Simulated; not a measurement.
# Cs6B2P4, PBE: a self-consistent calculation at fixed positions

Program: an electronic-structure code (development build), plane waves with its own PAW datasets. The cell is a slab in vacuum. It was generated, and needn't be a real material.

## Input

Lengths are in Å, energies in eV and positions fractional. Keys for the starting density, mixing and convergence are left out.

```yaml
crystal:
  lattice:
    - [6.929269, 0.0, 0.0]
    - [3.048709, 9.723212, 0.0]
    - [0.0, 0.0, 17.926801]
  atoms:
    - { symbol: Cs, position: [0.649051, 0.798279, 0.122077] }
    - { symbol: Cs, position: [0.300528, 0.34409, 0.250769] }
    - { symbol: Cs, position: [0.246781, 0.537222, 0.065262] }
    - { symbol: Cs, position: [0.80919, 0.08306, 0.280712] }
    - { symbol: Cs, position: [0.689987, 0.597879, 0.315808] }
    - { symbol: Cs, position: [0.137486, 0.062216, 0.099153] }
    - { symbol: B, position: [0.244059, 0.856198, 0.270506] }
    - { symbol: B, position: [0.700612, 0.279896, 0.10789] }
    - { symbol: P, position: [0.12665, 0.728975, 0.223713] }
    - { symbol: P, position: [0.34187, 0.955437, 0.309553] }
    - { symbol: P, position: [0.804704, 0.401567, 0.152082] }
    - { symbol: P, position: [0.584836, 0.169169, 0.06465] }
kpoints:
  mp_grid: { grid: [3, 2, 1], shift: [0.0, 0.5, 0.0] }
magnetization:
  spin_polarized: false
scf:
  occupations: { method: fermi_dirac }
  lower_state_search: "off"
hamiltonian:
  pseudopotentials: { kind: paw }
  xc: pbe
basis:
  ecutwfc: 420
```

## Result

- Free energy: -37361.4569 eV per cell, -3113.4547 eV per atom (its zero depends on the PAW datasets)
- Energy extrapolated to zero smearing: -37361.4539 eV per cell
- Valence electrons: 80
- k-points at the start of the run: 3
- Spin: not polarised

Electrons near each atom are the smooth valence density's integral over a sphere (radii in Å: Cs 1.40, B 1.15, P 1.39). The spheres may overlap, only waves up to 11 Å⁻¹ are summed, and the values aren't ionic charges.

| Atom | Electrons |
|---|---|
| Cs 1 | 6.68 |
| Cs 2 | 6.68 |
| Cs 3 | 6.69 |
| Cs 4 | 6.69 |
| Cs 5 | 6.68 |
| Cs 6 | 6.69 |
| B 7 | 3.29 |
| B 8 | 3.08 |
| P 9 | 4.48 |
| P 10 | 4.97 |
| P 11 | 4.62 |
| P 12 | 4.65 |

Long-wave Fourier components of the smooth valence density, as the integral over the cell of the density times exp(-iG·r), in electrons:

| h k l | d, Å | Re | Im |
|---|---|---|---|
| 0 0 1 | 17.927 | 24.4 | -59.9 |
| 0 1 0 | 9.723 | 1.78 | -1.09 |
| 0 0 2 | 8.963 | -20.6 | -20.4 |
| 0 1 1 | 8.547 | -0.18 | -6.28 |
| 0 1 -1 | 8.547 | -1.38 | -2.22 |
| 1 0 0 | 6.612 | -3.95 | -0.90 |
| 0 1 2 | 6.590 | -5.66 | -1.98 |
| 0 1 -2 | 6.590 | 2.14 | -3.46 |
| 1 1 0 | 6.436 | 3.97 | -0.69 |
| 1 0 1 | 6.203 | -0.26 | -0.58 |
| 1 0 -1 | 6.203 | -0.79 | -4.46 |
| 1 1 1 | 6.057 | -1.10 | 2.08 |
| 1 1 -1 | 6.057 | 4.02 | 8.05 |
| 0 0 3 | 5.976 | 4.57 | -2.53 |

This state isn't known to be the ground state.
